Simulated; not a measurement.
# Ni2Si2Nb2, r2SCAN0: a self-consistent calculation at fixed positions

Program: an electronic-structure code (development build), plane waves with its own PAW datasets. The cell is a known structure type with other elements put in, at an estimated volume. It was generated, and needn't be a real material.

## Input

Lengths are in Å, energies in eV and positions fractional. Keys for the starting density, mixing and convergence are left out.

```yaml
crystal:
  lattice:
    - [3.50773122, 0.0, 0.0]
    - [1.75386561, -7.2183264, 0.0]
    - [0.0, 0.0, -3.34350751]
  atoms:
    - { symbol: Ni, position: [0.293, 0.414, 0.75], spin: 2.0 }
    - { symbol: Ni, position: [0.707, 0.586, 0.25], spin: 2.0 }
    - { symbol: Si, position: [0.46, 0.08, 0.75] }
    - { symbol: Si, position: [0.54, 0.92, 0.25] }
    - { symbol: Nb, position: [0.099, 0.802, 0.75], spin: 1.0 }
    - { symbol: Nb, position: [0.901, 0.198, 0.25], spin: 1.0 }
kpoints:
  mp_grid: { grid: [5, 3, 5], shift: [0, 0, 0] }
magnetization:
  spin_polarized: true
scf:
  occupations: { method: fermi_dirac, width: 0.0539 }
hamiltonian:
  pseudopotentials: { kind: paw }
  xc: r2scan0
basis:
  ecutwfc: 500
```

## Result

- Free energy: -22087.9157 eV per cell, -3681.3193 eV per atom (its zero depends on the PAW datasets)
- Energy extrapolated to zero smearing: -22087.9137 eV per cell
- Valence electrons: 70
- k-points at the start of the run: 24
- Spin: collinear
- Total spin moment of the cell: about 2.9 μB

Electrons near each atom are the smooth valence density's integral over a sphere (radii in Å: Ni 1.38, Si 1.40, Nb 1.40). The spheres may overlap, only waves up to 11 Å⁻¹ are summed, and the values aren't ionic charges. The spin moments are the program's own, from other spheres that don't overlap.

| Atom | Electrons | Spin moment, μB |
|---|---|---|
| Ni 1 | 17.50 | 1.08 |
| Ni 2 | 17.50 | 1.08 |
| Si 3 | 4.67 | -0.01 |
| Si 4 | 4.67 | -0.01 |
| Nb 5 | 11.48 | 0.30 |
| Nb 6 | 11.48 | 0.30 |

Long-wave Fourier components of the smooth valence density, as the integral over the cell of the density times exp(-iG·r), in electrons:

| h k l | d, Å | Re | Im |
|---|---|---|---|
| 0 1 0 | 7.218 | -16.2 | 0.00 |
| 0 2 0 | 3.609 | 2.83 | 0.00 |
| 1 0 0 | 3.409 | 1.91 | 0.00 |
| 1 1 0 | 3.409 | 1.91 | 0.00 |
| 0 1 1 | 3.034 | 2.30 | 0.00 |
| 0 1 -1 | 3.034 | -2.30 | 0.00 |
| 1 2 0 | 2.835 | 14.2 | 0.00 |
| 1 -1 0 | 2.835 | 14.2 | 0.00 |
| 0 2 1 | 2.453 | -27.0 | 0.00 |
| 0 2 -1 | 2.453 | 27.0 | 0.00 |
| 0 3 0 | 2.406 | -7.15 | 0.00 |
| 1 0 1 | 2.387 | 29.0 | 0.00 |
| 1 0 -1 | 2.387 | -29.0 | 0.00 |
| 1 1 1 | 2.387 | -29.0 | 0.00 |

This state isn't known to be the ground state.
